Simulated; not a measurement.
# Rb2Gd2S2, PBE: a self-consistent calculation at fixed positions

Program: an electronic-structure code (development build), plane waves with its own PAW datasets. The cell is a known structure type with other elements put in, then strained and with its atoms displaced. It was generated, and needn't be a real material.

## Input

Lengths are in Å, energies in eV and positions fractional. Keys for the starting density, mixing and convergence are left out.

```yaml
crystal:
  lattice:
    - [4.812546, 0.001509, -0.209375]
    - [0.001509, 4.904381, 0.227724]
    - [-0.337023, 0.366559, 7.580396]
  atoms:
    - { symbol: Rb, position: [0.993912, 0.454513, 0.643689] }
    - { symbol: Rb, position: [0.492045, 0.034634, 0.365682] }
    - { symbol: Gd, position: [0.000897, 0.969558, 0.025113] }
    - { symbol: Gd, position: [0.551065, 0.507506, 0.016329] }
    - { symbol: S, position: [0.056086, 0.480169, 0.16386] }
    - { symbol: S, position: [0.500641, 0.007703, 0.824337] }
kpoints:
  mp_grid: { grid: [4, 4, 3], shift: [0.0, 0.5, 0.5] }
magnetization:
  spin_polarized: false
scf:
  occupations: { method: fermi_dirac }
  lower_state_search: "off"
hamiltonian:
  pseudopotentials: { kind: paw }
  xc: pbe
basis:
  ecutwfc: 420
```

## Result

- Free energy: -26994.5350 eV per cell, -4499.0892 eV per atom (its zero depends on the PAW datasets)
- Energy extrapolated to zero smearing: -26993.7310 eV per cell
- Valence electrons: 66
- k-points at the start of the run: 24
- Spin: not polarised

Electrons near each atom are the smooth valence density's integral over a sphere (radii in Å: Rb 1.40, Gd 1.40, S 1.32). The spheres may overlap, only waves up to 11 Å⁻¹ are summed, and the values aren't ionic charges.

| Atom | Electrons |
|---|---|
| Rb 1 | 7.48 |
| Rb 2 | 7.50 |
| Gd 3 | 16.09 |
| Gd 4 | 16.09 |
| S 5 | 5.51 |
| S 6 | 5.36 |

Long-wave Fourier components of the smooth valence density, as its integral over the cell times exp(-iG·r), in electrons:

| h k l | d, Å | Re | Im |
|---|---|---|---|
| 0 0 1 | 7.534 | 27.6 | -3.77 |
| 0 1 0 | 4.888 | -0.09 | -0.54 |
| 1 0 0 | 4.798 | 0.46 | 2.81 |
| 0 1 1 | 4.290 | -0.34 | 2.55 |
| 1 0 -1 | 4.219 | 2.16 | 2.37 |
| 0 1 -1 | 3.934 | -1.43 | 6.50 |
| 1 0 1 | 3.895 | -0.14 | 4.41 |
| 0 0 2 | 3.767 | 18.5 | -6.66 |
| 1 1 0 | 3.436 | 6.49 | -1.85 |
| 1 -1 0 | 3.412 | 7.20 | -4.18 |
| 1 -1 -1 | 3.270 | 25.8 | -0.96 |
| 1 1 1 | 3.131 | 25.5 | -4.08 |
| 0 1 2 | 3.130 | -0.13 | 15.1 |
| 1 1 -1 | 3.122 | 21.5 | 1.80 |

This state isn't known to be the ground state.
